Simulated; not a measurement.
# Cs2NbCl6, a composed functional: a self-consistent calculation at fixed positions

Program: an electronic-structure code (development build), plane waves with its own PAW datasets. The cell is a known structure type with other elements put in, at an estimated volume. It was generated, and needn't be a real material.

## Input

Lengths are in Å, energies in eV and positions fractional. Keys for the starting density, mixing and convergence are left out.

```yaml
crystal:
  lattice:
    - [0.0, 5.204138, 5.204138]
    - [5.204138, 0.0, 5.204138]
    - [5.204138, 5.204138, 0.0]
  atoms:
    - { symbol: Cs, position: [0.25, 0.25, 0.25] }
    - { symbol: Cs, position: [0.75, 0.75, 0.75] }
    - { symbol: Nb, position: [0.0, 0.0, 0.0] }
    - { symbol: Cl, position: [0.7669, 0.2331, 0.2331] }
    - { symbol: Cl, position: [0.2331, 0.7669, 0.2331] }
    - { symbol: Cl, position: [0.2331, 0.7669, 0.7669] }
    - { symbol: Cl, position: [0.7669, 0.2331, 0.7669] }
    - { symbol: Cl, position: [0.2331, 0.2331, 0.7669] }
    - { symbol: Cl, position: [0.7669, 0.7669, 0.2331] }
kpoints:
  mp_grid: { grid: [3, 3, 3], shift: [0.0, 0.0, 0.0] }
magnetization:
  spin_polarized: false
scf:
  occupations: { method: fermi_dirac, width: 0.0183 }
  lower_state_search: "off"
hamiltonian:
  pseudopotentials: { kind: paw }
  xc: { exchange: { pbe: 0.49, b88: 0.51 }, correlation: lda }
basis:
  ecutwfc: 420
```

## Result

- Free energy: -22710.6685 eV per cell, -2523.4076 eV per atom (its zero depends on the PAW datasets)
- Energy extrapolated to zero smearing: -22710.6588 eV per cell
- Valence electrons: 73
- k-points at the start of the run: 4
- Spin: not polarised

Electrons near each atom are the smooth valence density's integral over a sphere (radii in Å: Cs 1.40, Nb 1.40, Cl 1.28). The spheres may overlap, only waves up to 11 Å⁻¹ are summed, and the values aren't ionic charges.

| Atom | Electrons |
|---|---|
| Cs 1 | 6.70 |
| Cs 2 | 6.70 |
| Nb 3 | 11.25 |
| Cl 4 | 6.27 |
| Cl 5 | 6.27 |
| Cl 6 | 6.27 |
| Cl 7 | 6.27 |
| Cl 8 | 6.27 |
| Cl 9 | 6.27 |

Long-wave Fourier components of the smooth valence density, as its integral over the cell times exp(-iG·r), in electrons:

| h k l | d, Å | Re | Im |
|---|---|---|---|
| 0 0 1 | 6.009 | 14.3 | 0.00 |
| 0 1 0 | 6.009 | 14.3 | 0.00 |
| 1 0 0 | 6.009 | 14.3 | 0.00 |
| 1 1 1 | 6.009 | 14.3 | 0.00 |
| 0 1 1 | 5.204 | 9.59 | 0.00 |
| 1 0 1 | 5.204 | 9.59 | 0.00 |
| 1 1 0 | 5.204 | 9.59 | 0.00 |
| 0 1 -1 | 3.680 | 7.88 | 0.00 |
| 1 0 -1 | 3.680 | 7.88 | 0.00 |
| 1 1 2 | 3.680 | 7.88 | 0.00 |
| 1 -1 0 | 3.680 | 7.88 | 0.00 |
| 1 2 1 | 3.680 | 7.88 | 0.00 |
| 2 1 1 | 3.680 | 7.88 | 0.00 |
| 0 1 2 | 3.138 | 6.19 | 0.00 |

This state isn't known to be the ground state.
